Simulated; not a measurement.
# Mo2O4, ωPBEh: a self-consistent calculation at fixed positions

Program: an electronic-structure code (development build), plane waves with its own PAW datasets. The cell matches entry 1533435 of the Crystallography Open Database, at 1.015 times its volume per atom.

## Input

Lengths are in Å, energies in eV and positions fractional. Keys for the starting density, mixing and convergence are left out.

```yaml
crystal:
  lattice:
    - [4.871983, 0.0, 0.0]
    - [0.0, 4.871983, 0.0]
    - [0.0, 0.0, 2.827927]
  atoms:
    - { symbol: Mo, position: [0.0, 0.0, 0.0], spin: 2.0 }
    - { symbol: Mo, position: [0.5, 0.5, 0.5], spin: -2.0 }
    - { symbol: O, position: [0.3018, 0.3018, 0.0], spin: 0.0 }
    - { symbol: O, position: [0.1982, 0.8018, 0.5], spin: 0.0 }
    - { symbol: O, position: [0.6982, 0.6982, 0.0], spin: 0.0 }
    - { symbol: O, position: [0.8018, 0.1982, 0.5], spin: 0.0 }
kpoints:
  mp_grid: { grid: [4, 4, 6], shift: [0, 0, 0] }
magnetization:
  spin_polarized: true
scf:
  occupations: { method: fermi_dirac, width: 0.1363 }
hamiltonian:
  pseudopotentials: { kind: paw }
  xc: wpbeh
basis:
  ecutwfc: 420
```

## Result

- Free energy: -12182.9722 eV per cell, -2030.4954 eV per atom (its zero depends on the PAW datasets)
- Energy extrapolated to zero smearing: -12182.9369 eV per cell
- Valence electrons: 52
- k-points at the start of the run: 28
- Spin: collinear
- Total spin moment of the cell: about 0.0 μB

Electrons near each atom are the smooth valence density's integral over a sphere (radii in Å: Mo 1.40, O 0.95). The spheres may overlap, only waves up to 11 Å⁻¹ are summed, and the values aren't ionic charges. The spin moments are the program's own, from other spheres that don't overlap.

| Atom | Electrons | Spin moment, μB |
|---|---|---|
| Mo 1 | 13.25 | 0.86 |
| Mo 2 | 13.25 | -0.86 |
| O 3 | 5.84 | -0.04 |
| O 4 | 5.84 | 0.04 |
| O 5 | 5.84 | -0.04 |
| O 6 | 5.84 | 0.04 |

Long-wave Fourier components of the smooth valence density, as its integral over the cell times exp(-iG·r), in electrons:

| h k l | d, Å | Re | Im |
|---|---|---|---|
| 1 1 0 | 3.445 | 19.0 | 0.00 |
| 1 -1 0 | 3.445 | 19.0 | 0.00 |
| 0 1 1 | 2.446 | 6.98 | 0.00 |
| 0 1 -1 | 2.446 | 6.98 | 0.00 |
| 1 0 1 | 2.446 | 6.98 | 0.00 |
| 1 0 -1 | 2.446 | 6.98 | 0.00 |
| 0 2 0 | 2.436 | -0.16 | 0.00 |
| 2 0 0 | 2.436 | -0.16 | 0.00 |
| 1 1 1 | 2.186 | -12.2 | 0.00 |
| 1 1 -1 | 2.186 | -12.2 | 0.00 |
| 1 -1 1 | 2.186 | 12.2 | 0.00 |
| 1 -1 -1 | 2.186 | 12.2 | 0.00 |
| 1 2 0 | 2.179 | 7.79 | 0.00 |
| 1 -2 0 | 2.179 | -7.79 | 0.00 |

This state isn't known to be the ground state.
